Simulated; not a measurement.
# Ge4Hf4, PBE: a self-consistent calculation at fixed positions

Program: an electronic-structure code (development build), plane waves with its own PAW datasets. The cell is a known structure type with other elements put in, at an estimated volume. It was generated, and needn't be a real material.

## Input

Lengths are in Å, energies in eV and positions fractional. Keys for the starting density, mixing and convergence are left out.

```yaml
crystal:
  lattice:
    - [5.295445, 0.0, 0.0]
    - [0.0, 5.295445, 0.0]
    - [0.0, 0.0, 5.295445]
  atoms:
    - { symbol: Ge, position: [0.845, 0.845, 0.845] }
    - { symbol: Ge, position: [0.655, 0.155, 0.345] }
    - { symbol: Ge, position: [0.345, 0.655, 0.155] }
    - { symbol: Ge, position: [0.155, 0.345, 0.655] }
    - { symbol: Hf, position: [0.155, 0.155, 0.155] }
    - { symbol: Hf, position: [0.345, 0.845, 0.655] }
    - { symbol: Hf, position: [0.655, 0.345, 0.845] }
    - { symbol: Hf, position: [0.845, 0.655, 0.345] }
kpoints:
  mp_grid: { grid: [4, 4, 4], shift: [0.0, 0.0, 0.0] }
magnetization:
  spin_polarized: false
scf:
  occupations: { method: fermi_dirac, width: 0.1405 }
  lower_state_search: "off"
hamiltonian:
  pseudopotentials: { kind: paw }
  xc: pbe
basis:
  ecutwfc: 420
```

## Result

- Free energy: -80069.0221 eV per cell, -10008.6278 eV per atom (its zero depends on the PAW datasets)
- Energy extrapolated to zero smearing: -80068.8227 eV per cell
- Valence electrons: 160
- k-points at the start of the run: 11
- Spin: not polarised

Electrons near each atom are the smooth valence density's integral over a sphere (radii in Å: Ge 1.40, Hf 1.40). The spheres may overlap, only waves up to 11 Å⁻¹ are summed, and the values aren't ionic charges.

| Atom | Electrons |
|---|---|
| Ge 1 | 13.11 |
| Ge 2 | 13.11 |
| Ge 3 | 13.11 |
| Ge 4 | 13.11 |
| Hf 5 | 23.99 |
| Hf 6 | 23.99 |
| Hf 7 | 23.99 |
| Hf 8 | 23.99 |

Long-wave Fourier components of the smooth valence density, as the integral over the cell of the density times exp(-iG·r), in electrons:

| h k l | d, Å | Re | Im |
|---|---|---|---|
| 0 1 1 | 3.744 | 0.00 | -16.6 |
| 0 1 -1 | 3.744 | 0.00 | -16.6 |
| 1 0 1 | 3.744 | 0.00 | -16.6 |
| 1 0 -1 | 3.744 | 0.00 | 16.6 |
| 1 1 0 | 3.744 | 0.00 | -16.6 |
| 1 -1 0 | 3.744 | 0.00 | -16.6 |
| 1 1 1 | 3.057 | 19.4 | 17.6 |
| 1 1 -1 | 3.057 | 19.4 | -17.6 |
| 1 -1 1 | 3.057 | 19.4 | -17.6 |
| 1 -1 -1 | 3.057 | 19.4 | 17.6 |
| 0 0 2 | 2.648 | -36.5 | 0.00 |
| 0 2 0 | 2.648 | -36.5 | 0.00 |
| 2 0 0 | 2.648 | -36.5 | 0.00 |
| 0 1 2 | 2.368 | 0.00 | -12.7 |

This state isn't known to be the ground state.
